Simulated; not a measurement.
# Zn5Y, a composed functional: a self-consistent calculation at fixed positions

Program: an electronic-structure code (development build), plane waves with its own PAW datasets. The cell is a known structure type with other elements put in, at an estimated volume, with no exact symmetry. It was generated, and needn't be a real material.

## Input

Lengths are in Å, energies in eV and positions fractional. Keys for the starting density, mixing and convergence are left out.

```yaml
crystal:
  lattice:
    - [2.70381312, 4.61171681, -0.02381332]
    - [-2.66217825, 4.58767895, 0.07858578]
    - [-0.08654074, 0.02672525, 4.41210528]
  atoms:
    - { symbol: Zn, position: [0.561695, 0.487099, 0.549015] }
    - { symbol: Zn, position: [0.554855, 0.93417, 0.471643] }
    - { symbol: Zn, position: [0.922083, 0.481406, 0.473114] }
    - { symbol: Zn, position: [0.266703, 0.343597, 0.914643] }
    - { symbol: Zn, position: [0.721607, 0.660013, 0.035252] }
    - { symbol: "Y", position: [0.005332, 0.929774, 0.969881] }
kpoints:
  mp_grid: { grid: [4, 4, 4], shift: [0.0, 0.5, 0.5] }
magnetization:
  spin_polarized: false
scf:
  occupations: { method: fermi_dirac }
  lower_state_search: "off"
hamiltonian:
  pseudopotentials: { kind: paw }
  xc:
    exchange: { pbe: { weight: 1.0, kappa: 0.872, mu: 0.1695 } }
    correlation: pbe
basis:
  ecutwfc: 420
```

## Result

- Free energy: -20302.6047 eV per cell, -3383.7674 eV per atom (its zero depends on the PAW datasets)
- Energy extrapolated to zero smearing: -20302.5705 eV per cell
- Valence electrons: 71
- k-points at the start of the run: 32
- Spin: not polarised

Electrons near each atom are the smooth valence density's integral over a sphere (radii in Å: Zn 1.40, Y 1.40). The spheres may overlap, only waves up to 11 Å⁻¹ are summed, and the values aren't ionic charges.

| Atom | Electrons |
|---|---|
| Zn 1 | 11.79 |
| Zn 2 | 11.49 |
| Zn 3 | 12.11 |
| Zn 4 | 11.31 |
| Zn 5 | 11.75 |
| Y 6 | 8.88 |

Long-wave Fourier components of the smooth valence density, as its integral over the cell times exp(-iG·r), in electrons:

| h k l | d, Å | Re | Im |
|---|---|---|---|
| 1 0 0 | 4.652 | -5.19 | 11.7 |
| 0 1 0 | 4.614 | -15.0 | 5.48 |
| 1 1 0 | 4.599 | -17.0 | -6.84 |
| 0 0 1 | 4.409 | -3.64 | 3.89 |
| 0 1 1 | 3.253 | 10.9 | -1.53 |
| 1 0 -1 | 3.245 | 4.85 | -8.11 |
| 1 1 1 | 3.203 | -4.08 | 13.6 |
| 1 1 -1 | 3.164 | 5.30 | 5.01 |
| 1 0 1 | 3.157 | 17.8 | -10.7 |
| 0 1 -1 | 3.127 | -0.45 | 4.55 |
| 1 -1 0 | 2.681 | 12.3 | -2.38 |
| 2 1 0 | 2.673 | 14.0 | -1.73 |
| 1 2 0 | 2.651 | 9.22 | 6.72 |
| 1 -1 -1 | 2.332 | 21.3 | -6.95 |

This state isn't known to be the ground state.
